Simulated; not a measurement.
# Mo6Os2, PBE: a self-consistent calculation at fixed positions

Program: an electronic-structure code (development build), plane waves with its own PAW datasets. The cell matches entry 1522994 of the Crystallography Open Database, at 0.983 times its volume per atom.

## Input

Lengths are in Å, energies in eV and positions fractional. Keys for the starting density, mixing and convergence are left out.

```yaml
crystal:
  lattice:
    - [4.94008, 0.0, 0.0]
    - [0.0, 4.94008, 0.0]
    - [0.0, 0.0, 4.94008]
  atoms:
    - { symbol: Mo, position: [0.25, 0.0, 0.5] }
    - { symbol: Mo, position: [0.5, 0.75, 0.0] }
    - { symbol: Mo, position: [0.75, 0.0, 0.5] }
    - { symbol: Mo, position: [0.5, 0.25, 0.0] }
    - { symbol: Mo, position: [0.0, 0.5, 0.75] }
    - { symbol: Mo, position: [0.0, 0.5, 0.25] }
    - { symbol: Os, position: [0.0, 0.0, 0.0] }
    - { symbol: Os, position: [0.5, 0.5, 0.5] }
kpoints:
  mp_grid: { grid: [4, 4, 4], shift: [0.5, 0.5, 0.5] }
magnetization:
  spin_polarized: false
scf:
  occupations: { method: fermi_dirac }
  lower_state_search: "off"
hamiltonian:
  pseudopotentials: { kind: paw }
  xc: pbe
basis:
  ecutwfc: 420
```

## Result

- Free energy: -52505.4473 eV per cell, -6563.1809 eV per atom (its zero depends on the PAW datasets)
- Energy extrapolated to zero smearing: -52505.3467 eV per cell
- Valence electrons: 116
- k-points at the start of the run: 4
- Spin: not polarised

Electrons near each atom are the smooth valence density's integral over a sphere (radii in Å: Mo 1.40, Os 1.40). The spheres may overlap, only waves up to 11 Å⁻¹ are summed, and the values aren't ionic charges.

| Atom | Electrons |
|---|---|
| Mo 1 | 12.99 |
| Mo 2 | 12.99 |
| Mo 3 | 12.99 |
| Mo 4 | 12.99 |
| Mo 5 | 12.99 |
| Mo 6 | 12.99 |
| Os 7 | 15.10 |
| Os 8 | 15.10 |

Long-wave Fourier components of the smooth valence density, as its integral over the cell times exp(-iG·r), in electrons:

| h k l | d, Å | Re | Im |
|---|---|---|---|
| 0 1 1 | 3.493 | 3.04 | 0.00 |
| 0 1 -1 | 3.493 | 3.04 | 0.00 |
| 1 0 1 | 3.493 | 3.04 | 0.00 |
| 1 0 -1 | 3.493 | 3.04 | 0.00 |
| 1 1 0 | 3.493 | 3.04 | 0.00 |
| 1 -1 0 | 3.493 | 3.04 | 0.00 |
| 0 0 2 | 2.470 | 26.7 | 0.00 |
| 0 2 0 | 2.470 | 26.7 | 0.00 |
| 2 0 0 | 2.470 | 26.7 | 0.00 |
| 0 1 2 | 2.209 | 20.5 | 0.00 |
| 0 1 -2 | 2.209 | 20.5 | 0.00 |
| 0 2 1 | 2.209 | -20.5 | 0.00 |
| 0 2 -1 | 2.209 | -20.5 | 0.00 |
| 1 0 2 | 2.209 | -20.5 | 0.00 |

This state isn't known to be the ground state.
